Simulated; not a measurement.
# Br2O2Sc2W2Cl2F2, r2SCAN: a self-consistent calculation at fixed positions

Program: an electronic-structure code (development build), plane waves with its own PAW datasets. The cell is a stack of two films. It was generated, and needn't be a real material.

## Input

Lengths are in Å, energies in eV and positions fractional. Keys for the starting density, mixing and convergence are left out.

```yaml
crystal:
  lattice:
    - [3.493734, 0.000245, 0.003197]
    - [-0.000621, -8.882713, -0.010055]
    - [0.007654, 0.009487, 8.384676]
  atoms:
    - { symbol: Br, position: [0.957559, 0.232015, 0.342167] }
    - { symbol: Br, position: [0.403958, 0.908955, 0.121305] }
    - { symbol: O, position: [0.465642, 0.554087, 0.128913] }
    - { symbol: O, position: [0.947772, 0.611887, 0.34028] }
    - { symbol: Sc, position: [0.436281, 0.503442, 0.343174] }
    - { symbol: Sc, position: [0.938196, 0.702547, 0.108304] }
    - { symbol: W, position: [0.937862, 0.800998, 0.757583] }
    - { symbol: W, position: [0.385787, 0.491532, 0.894598] }
    - { symbol: Cl, position: [0.476095, 0.950323, 0.880852] }
    - { symbol: Cl, position: [0.937286, 0.355424, 0.812775] }
    - { symbol: F, position: [0.46954, 0.640502, 0.686768] }
    - { symbol: F, position: [0.982398, 0.840865, 0.535168] }
kpoints:
  mp_grid: { grid: [5, 2, 2], shift: [0.0, 0.0, 0.0] }
magnetization:
  spin_polarized: false
scf:
  occupations: { method: fermi_dirac }
  lower_state_search: "off"
hamiltonian:
  pseudopotentials: { kind: paw }
  xc: r2scan
basis:
  ecutwfc: 500
```

## Result

- Free energy: -35587.5877 eV per cell, -2965.6323 eV per atom (its zero depends on the PAW datasets)
- Energy extrapolated to zero smearing: -35587.5035 eV per cell
- Valence electrons: 104
- k-points at the start of the run: 12
- Spin: not polarised

Electrons near each atom are the smooth valence density's integral over a sphere (radii in Å: Br 1.40, O 0.95, Sc 1.40, W 1.40, Cl 1.28, F 0.96). The spheres may overlap, only waves up to 11 Å⁻¹ are summed, and the values aren't ionic charges.

| Atom | Electrons |
|---|---|
| Br 1 | 6.07 |
| Br 2 | 6.58 |
| O 3 | 5.85 |
| O 4 | 5.76 |
| Sc 5 | 10.13 |
| Sc 6 | 9.87 |
| W 7 | 12.36 |
| W 8 | 12.62 |
| Cl 9 | 6.61 |
| Cl 10 | 6.58 |
| F 11 | 6.72 |
| F 12 | 6.72 |

Long-wave Fourier components of the smooth valence density, as its integral over the cell times exp(-iG·r), in electrons:

| h k l | d, Å | Re | Im |
|---|---|---|---|
| 0 1 0 | 8.883 | -24.1 | 32.0 |
| 0 0 1 | 8.385 | 12.5 | 5.00 |
| 0 1 -1 | 6.104 | 2.31 | -3.30 |
| 0 1 1 | 6.090 | -9.78 | 10.6 |
| 0 2 0 | 4.441 | 4.46 | 3.88 |
| 0 0 2 | 4.192 | -14.6 | 10.8 |
| 0 2 -1 | 3.928 | 24.4 | 7.58 |
| 0 2 1 | 3.921 | -6.72 | -3.29 |
| 0 1 -2 | 3.795 | -10.2 | 8.61 |
| 0 1 2 | 3.788 | 24.5 | -14.3 |
| 1 0 0 | 3.494 | 2.14 | -2.34 |
| 1 -1 0 | 3.251 | 14.6 | -0.50 |
| 1 1 0 | 3.251 | 9.52 | 12.1 |
| 1 0 1 | 3.227 | -10.6 | -3.53 |

This state isn't known to be the ground state.
